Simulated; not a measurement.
# Ba2Ti2O6, r2SCAN: a self-consistent calculation at fixed positions

Program: an electronic-structure code (development build), plane waves with its own PAW datasets. The cell matches entry 9014756 of the Crystallography Open Database, at 1.036 times its volume per atom.

## Input

Lengths are in Å, energies in eV and positions fractional. Keys for the starting density, mixing and convergence are left out.

```yaml
crystal:
  lattice:
    - [4.05217103, 0.0, 0.0]
    - [0.02092827, 8.10432183, 0.0]
    - [0.01046414, 0.0104439, 4.05214067]
  atoms:
    - { symbol: Ba, position: [0.0, 0.0, 0.0] }
    - { symbol: Ba, position: [0.0, 0.5, 0.0] }
    - { symbol: Ti, position: [0.486, 0.243, 0.486] }
    - { symbol: Ti, position: [0.486, 0.743, 0.486] }
    - { symbol: O, position: [0.5084, 0.2542, 0.0185] }
    - { symbol: O, position: [0.5084, 0.7542, 0.0185] }
    - { symbol: O, position: [0.0185, 0.2542, 0.5084] }
    - { symbol: O, position: [0.0185, 0.7542, 0.5084] }
    - { symbol: O, position: [0.5084, 0.00925, 0.5084] }
    - { symbol: O, position: [0.5084, 0.50925, 0.5084] }
kpoints:
  mp_grid: { grid: [5, 3, 5], shift: [0.5, 0.0, 0.5] }
magnetization:
  spin_polarized: false
scf:
  occupations: { method: fermi_dirac }
hamiltonian:
  pseudopotentials: { kind: paw }
  xc: r2scan
basis:
  ecutwfc: 500
```

## Result

- Free energy: -20367.6251 eV per cell, -2036.7625 eV per atom (its zero depends on the PAW datasets)
- Energy extrapolated to zero smearing: -20367.6251 eV per cell
- Valence electrons: 80
- k-points at the start of the run: 24
- Spin: not polarised

Electrons near each atom are the smooth valence density's integral over a sphere (radii in Å: Ba 1.40, Ti 1.40, O 0.95). The spheres may overlap, only waves up to 11 Å⁻¹ are summed, and the values aren't ionic charges.

| Atom | Electrons |
|---|---|
| Ba 1 | 7.41 |
| Ba 2 | 7.41 |
| Ti 3 | 11.68 |
| Ti 4 | 11.68 |
| O 5 | 5.73 |
| O 6 | 5.73 |
| O 7 | 5.73 |
| O 8 | 5.73 |
| O 9 | 5.73 |
| O 10 | 5.73 |

Long-wave Fourier components of the smooth valence density, as its integral over the cell times exp(-iG·r), in electrons:

| h k l | d, Å | Re | Im |
|---|---|---|---|
| 0 2 0 | 4.052 | -17.1 | -1.68 |
| 1 0 0 | 4.052 | -17.1 | -1.68 |
| 0 0 1 | 4.052 | -17.1 | -1.68 |
| 1 2 0 | 2.869 | 11.2 | 4.56 |
| 0 2 1 | 2.869 | 11.2 | 4.56 |
| 1 0 1 | 2.869 | 11.2 | 4.56 |
| 0 2 -1 | 2.862 | 11.2 | 0.00 |
| 1 -2 0 | 2.862 | 11.2 | 0.00 |
| 1 0 -1 | 2.862 | 11.2 | 0.00 |
| 1 2 1 | 2.346 | 14.4 | -8.03 |
| 1 2 -1 | 2.337 | 14.4 | -2.68 |
| 1 -2 -1 | 2.337 | 14.4 | 2.68 |
| 1 -2 1 | 2.337 | 14.4 | -2.68 |
| 0 4 0 | 2.026 | 29.9 | -1.10 |

This state isn't known to be the ground state.
